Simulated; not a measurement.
# Rb2O6C6, PBE: a self-consistent calculation at fixed positions

Program: an electronic-structure code (development build), plane waves with its own PAW datasets. The cell is strained, with displaced atoms. It was generated, and needn't be a real material.

## Input

Lengths are in Å, energies in eV and positions fractional. Keys for the starting density, mixing and convergence are left out.

```yaml
crystal:
  lattice:
    - [6.252695, 4.206268, 0.092891]
    - [6.231802, -4.17495, -0.019021]
    - [0.430406, -0.04888, -3.706388]
  atoms:
    - { symbol: Rb, position: [0.6524, 0.662175, 0.88919] }
    - { symbol: Rb, position: [0.344101, 0.33377, 0.080202] }
    - { symbol: O, position: [0.331836, 0.667835, 0.522668] }
    - { symbol: O, position: [0.674575, 0.334467, 0.488837] }
    - { symbol: O, position: [0.34013, 0.005953, 0.73916] }
    - { symbol: O, position: [0.998741, 0.686635, 0.262057] }
    - { symbol: O, position: [0.675401, 0.003594, 0.238496] }
    - { symbol: O, position: [0.010224, 0.324446, 0.745348] }
    - { symbol: C, position: [0.179683, 0.823401, 0.494238] }
    - { symbol: C, position: [0.81544, 0.181239, 0.492469] }
    - { symbol: C, position: [0.181666, 0.005752, 0.624849] }
    - { symbol: C, position: [0.003596, 0.8267, 0.381555] }
    - { symbol: C, position: [0.825847, 0.993242, 0.358553] }
    - { symbol: C, position: [0.005564, 0.168967, 0.657271] }
kpoints:
  mp_grid: { grid: [3, 3, 5], shift: [0.0, 0.0, 0.0] }
magnetization:
  spin_polarized: false
scf:
  occupations: { method: fermi_dirac }
  lower_state_search: "off"
hamiltonian:
  pseudopotentials: { kind: paw }
  xc: pbe
basis:
  ecutwfc: 420
```

## Result

- Free energy: -11442.5850 eV per cell, -817.3275 eV per atom (its zero depends on the PAW datasets)
- Energy extrapolated to zero smearing: -11442.5818 eV per cell
- Valence electrons: 78
- k-points at the start of the run: 23
- Spin: not polarised

Electrons near each atom are the smooth valence density's integral over a sphere (radii in Å: Rb 1.40, O 0.95, C 1.06). The spheres may overlap, only waves up to 11 Å⁻¹ are summed, and the values aren't ionic charges.

| Atom | Electrons |
|---|---|
| Rb 1 | 7.47 |
| Rb 2 | 7.47 |
| O 3 | 5.85 |
| O 4 | 5.94 |
| O 5 | 5.84 |
| O 6 | 6.01 |
| O 7 | 5.96 |
| O 8 | 5.90 |
| C 9 | 5.04 |
| C 10 | 5.03 |
| C 11 | 4.98 |
| C 12 | 5.55 |
| C 13 | 5.26 |
| C 14 | 5.07 |

Long-wave Fourier components of the smooth valence density, as its integral over the cell times exp(-iG·r), in electrons:

| h k l | d, Å | Re | Im |
|---|---|---|---|
| 1 0 0 | 6.970 | 4.83 | -0.33 |
| 0 1 0 | 6.919 | 6.57 | -0.19 |
| 1 1 0 | 6.205 | 7.23 | 0.19 |
| 1 -1 0 | 4.189 | -1.10 | -0.19 |
| 2 1 0 | 3.721 | -2.54 | 1.71 |
| 0 0 1 | 3.708 | -14.1 | 1.22 |
| 1 2 0 | 3.697 | -4.37 | 1.64 |
| 2 0 0 | 3.485 | -5.28 | -0.14 |
| 0 2 0 | 3.459 | -6.70 | -0.14 |
| 0 1 1 | 3.388 | 0.48 | -2.06 |
| 1 1 1 | 3.349 | 7.81 | -0.40 |
| 1 0 1 | 3.328 | 1.26 | -0.63 |
| 1 0 -1 | 3.221 | -15.1 | 1.17 |
| 0 1 -1 | 3.160 | -12.1 | -0.15 |

This state isn't known to be the ground state.
